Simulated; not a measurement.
# NiHo, PBE: a self-consistent calculation at fixed positions

Program: an electronic-structure code (development build), plane waves with its own PAW datasets. The cell is a slab in vacuum. It was generated, and needn't be a real material.

## Input

Lengths are in Å, energies in eV and positions fractional. Keys for the starting density, mixing and convergence are left out.

```yaml
crystal:
  lattice:
    - [4.72, 0.0, 0.0]
    - [-0.124936, -3.275943, 0.0]
    - [0.0, 0.0, 10.275759]
  atoms:
    - { symbol: Ni, position: [0.250433, 0.521221, 0.113489] }
    - { symbol: Ho, position: [0.754222, 0.986854, 0.114222] }
kpoints:
  mp_grid: { grid: [4, 6, 1], shift: [0.5, 0.5, 0.0] }
magnetization:
  spin_polarized: false
scf:
  occupations: { method: fermi_dirac }
  lower_state_search: "off"
hamiltonian:
  pseudopotentials: { kind: paw }
  xc: pbe
basis:
  ecutwfc: 420
```

## Result

- Free energy: -17154.9371 eV per cell, -8577.4686 eV per atom (its zero depends on the PAW datasets)
- Energy extrapolated to zero smearing: -17154.5706 eV per cell
- Valence electrons: 39
- k-points at the start of the run: 12
- Spin: not polarised

Electrons near each atom are the smooth valence density's integral over a sphere (radii in Å: Ni 1.38, Ho 1.40). The spheres may overlap, only waves up to 11 Å⁻¹ are summed, and the values aren't ionic charges.

| Atom | Electrons |
|---|---|
| Ni 1 | 17.30 |
| Ho 2 | 18.96 |

Long-wave Fourier components of the smooth valence density, as its integral over the cell times exp(-iG·r), in electrons:

| h k l | d, Å | Re | Im |
|---|---|---|---|
| 0 0 1 | 10.276 | 28.4 | -24.6 |
| 0 0 2 | 5.138 | 4.73 | -33.6 |
| 1 0 0 | 4.717 | 0.41 | 0.79 |
| 1 0 1 | 4.287 | 0.82 | 0.23 |
| 1 0 -1 | 4.287 | -0.23 | 0.75 |
| 1 0 2 | 3.474 | 0.52 | -0.43 |
| 1 0 -2 | 3.474 | -0.42 | 0.29 |
| 0 0 3 | 3.425 | -16.1 | -24.7 |
| 0 1 0 | 3.276 | 0.15 | 3.06 |
| 0 1 1 | 3.121 | 1.99 | 2.15 |
| 0 1 -1 | 3.121 | -1.93 | 2.37 |
| 1 0 3 | 2.772 | -0.27 | -0.41 |
| 1 0 -3 | 2.772 | -0.08 | 0.11 |
| 0 1 2 | 2.762 | 2.64 | 0.48 |

This state isn't known to be the ground state.
